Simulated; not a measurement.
# Ba3INb2O9, PBE: a self-consistent calculation at fixed positions

Program: an electronic-structure code (development build), plane waves with its own PAW datasets. The cell is a known structure type with other elements put in, then strained and with its atoms displaced. It was generated, and needn't be a real material.

## Input

Lengths are in Å, energies in eV and positions fractional. Keys for the starting density, mixing and convergence are left out.

```yaml
crystal:
  lattice:
    - [5.949157, 0.005241, 0.013568]
    - [-2.970039, 5.164389, -0.022342]
    - [0.01665, -0.022046, 7.302382]
  atoms:
    - { symbol: Ba, position: [0.341513, 0.651058, 0.664182] }
    - { symbol: Ba, position: [0.660061, 0.353875, 0.32478] }
    - { symbol: Ba, position: [0.00723, 0.973075, 0.987062] }
    - { symbol: I, position: [0.976112, 0.988653, 0.489291] }
    - { symbol: Nb, position: [0.323399, 0.633125, 0.173118] }
    - { symbol: Nb, position: [0.700301, 0.366096, 0.853798] }
    - { symbol: O, position: [0.497841, 0.003862, 0.96171] }
    - { symbol: O, position: [0.021766, 0.503503, 0.995423] }
    - { symbol: O, position: [0.473283, 0.493682, 0.99749] }
    - { symbol: O, position: [0.196792, 0.322267, 0.325803] }
    - { symbol: O, position: [0.639705, 0.836173, 0.335851] }
    - { symbol: O, position: [0.167165, 0.832605, 0.320218] }
    - { symbol: O, position: [0.312339, 0.144431, 0.66316] }
    - { symbol: O, position: [0.83747, 0.621061, 0.678055] }
    - { symbol: O, position: [0.795129, 0.144899, 0.66928] }
kpoints:
  mp_grid: { grid: [4, 4, 3], shift: [0.5, 0.0, 0.0] }
magnetization:
  spin_polarized: false
scf:
  occupations: { method: fermi_dirac }
  lower_state_search: "off"
hamiltonian:
  pseudopotentials: { kind: paw }
  xc: pbe
basis:
  ecutwfc: 420
```

## Result

- Free energy: -39581.6210 eV per cell, -2638.7747 eV per atom (its zero depends on the PAW datasets)
- Energy extrapolated to zero smearing: -39581.5421 eV per cell
- Valence electrons: 127
- k-points at the start of the run: 24
- Spin: not polarised

Electrons near each atom are the smooth valence density's integral over a sphere (radii in Å: Ba 1.40, I 1.40, Nb 1.40, O 0.95). The spheres may overlap, only waves up to 11 Å⁻¹ are summed, and the values aren't ionic charges.

| Atom | Electrons |
|---|---|
| Ba 1 | 7.38 |
| Ba 2 | 7.38 |
| Ba 3 | 7.38 |
| I 4 | 15.22 |
| Nb 5 | 11.83 |
| Nb 6 | 11.96 |
| O 7 | 5.64 |
| O 8 | 5.75 |
| O 9 | 5.73 |
| O 10 | 5.73 |
| O 11 | 5.71 |
| O 12 | 5.65 |
| O 13 | 5.60 |
| O 14 | 5.76 |
| O 15 | 5.63 |

Long-wave Fourier components of the smooth valence density, as its integral over the cell times exp(-iG·r), in electrons:

| h k l | d, Å | Re | Im |
|---|---|---|---|
| 0 0 1 | 7.302 | -2.02 | -0.07 |
| 0 1 0 | 5.167 | -0.49 | 1.60 |
| 1 0 0 | 5.160 | 3.24 | -0.33 |
| 1 -1 0 | 5.152 | 4.65 | 0.01 |
| 0 1 -1 | 4.230 | -29.7 | -1.98 |
| 1 -1 1 | 4.223 | -3.43 | -6.29 |
| 1 0 1 | 4.216 | -28.4 | -0.95 |
| 1 0 -1 | 4.212 | 1.24 | -2.67 |
| 0 1 1 | 4.206 | -7.42 | 0.10 |
| 1 -1 -1 | 4.196 | -29.1 | 2.35 |
| 0 0 2 | 3.651 | 2.27 | 5.48 |
| 0 1 -2 | 2.990 | 5.45 | -3.47 |
| 1 -1 2 | 2.989 | 20.1 | 0.77 |
| 1 1 0 | 2.983 | 18.7 | 2.41 |

This state isn't known to be the ground state.
